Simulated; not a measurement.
# Ba2O6NaSn, PBE: a self-consistent calculation at fixed positions

Program: an electronic-structure code (development build), plane waves with its own PAW datasets. The cell is a known structure type with other elements put in, at an estimated volume. It was generated, and needn't be a real material.

## Input

Lengths are in Å, energies in eV and positions fractional. Keys for the starting density, mixing and convergence are left out.

```yaml
crystal:
  lattice:
    - [0.0, 4.255768, 4.255768]
    - [4.255768, 0.0, 4.255768]
    - [4.255768, 4.255768, 0.0]
  atoms:
    - { symbol: Ba, position: [0.25, 0.25, 0.25] }
    - { symbol: Ba, position: [0.75, 0.75, 0.75] }
    - { symbol: O, position: [0.7744, 0.2256, 0.2256] }
    - { symbol: O, position: [0.2256, 0.7744, 0.2256] }
    - { symbol: O, position: [0.2256, 0.7744, 0.7744] }
    - { symbol: O, position: [0.7744, 0.2256, 0.7744] }
    - { symbol: O, position: [0.2256, 0.2256, 0.7744] }
    - { symbol: O, position: [0.7744, 0.7744, 0.2256] }
    - { symbol: Na, position: [0.5, 0.5, 0.5] }
    - { symbol: Sn, position: [0.0, 0.0, 0.0] }
kpoints:
  mp_grid: { grid: [4, 4, 4], shift: [0.0, 0.0, 0.0] }
magnetization:
  spin_polarized: false
scf:
  occupations: { method: fermi_dirac }
  lower_state_search: "off"
hamiltonian:
  pseudopotentials: { kind: paw }
  xc: pbe
basis:
  ecutwfc: 420
```

## Result

- Free energy: -22814.5336 eV per cell, -2281.4534 eV per atom (its zero depends on the PAW datasets)
- Energy extrapolated to zero smearing: -22814.3380 eV per cell
- Valence electrons: 79
- k-points at the start of the run: 8
- Spin: not polarised

Electrons near each atom are the smooth valence density's integral over a sphere (radii in Å: Ba 1.40, O 0.95, Na 1.40, Sn 1.40). The spheres may overlap, only waves up to 11 Å⁻¹ are summed, and the values aren't ionic charges.

| Atom | Electrons |
|---|---|
| Ba 1 | 7.32 |
| Ba 2 | 7.32 |
| O 3 | 5.61 |
| O 4 | 5.61 |
| O 5 | 5.61 |
| O 6 | 5.61 |
| O 7 | 5.61 |
| O 8 | 5.61 |
| Na 9 | 8.52 |
| Sn 10 | 13.86 |

Long-wave Fourier components of the smooth valence density, as its integral over the cell times exp(-iG·r), in electrons:

| h k l | d, Å | Re | Im |
|---|---|---|---|
| 0 0 1 | 4.914 | 8.09 | 0.00 |
| 0 1 0 | 4.914 | 8.09 | 0.00 |
| 1 0 0 | 4.914 | 8.09 | 0.00 |
| 1 1 1 | 4.914 | 8.09 | 0.00 |
| 0 1 1 | 4.256 | 17.7 | 0.00 |
| 1 0 1 | 4.256 | 17.7 | 0.00 |
| 1 1 0 | 4.256 | 17.7 | 0.00 |
| 0 1 -1 | 3.009 | 13.5 | 0.00 |
| 1 0 -1 | 3.009 | 13.5 | 0.00 |
| 1 1 2 | 3.009 | 13.5 | 0.00 |
| 1 2 1 | 3.009 | 13.5 | 0.00 |
| 1 -1 0 | 3.009 | 13.5 | 0.00 |
| 2 1 1 | 3.009 | 13.5 | 0.00 |
| 0 1 2 | 2.566 | -0.29 | 0.00 |

This state isn't known to be the ground state.
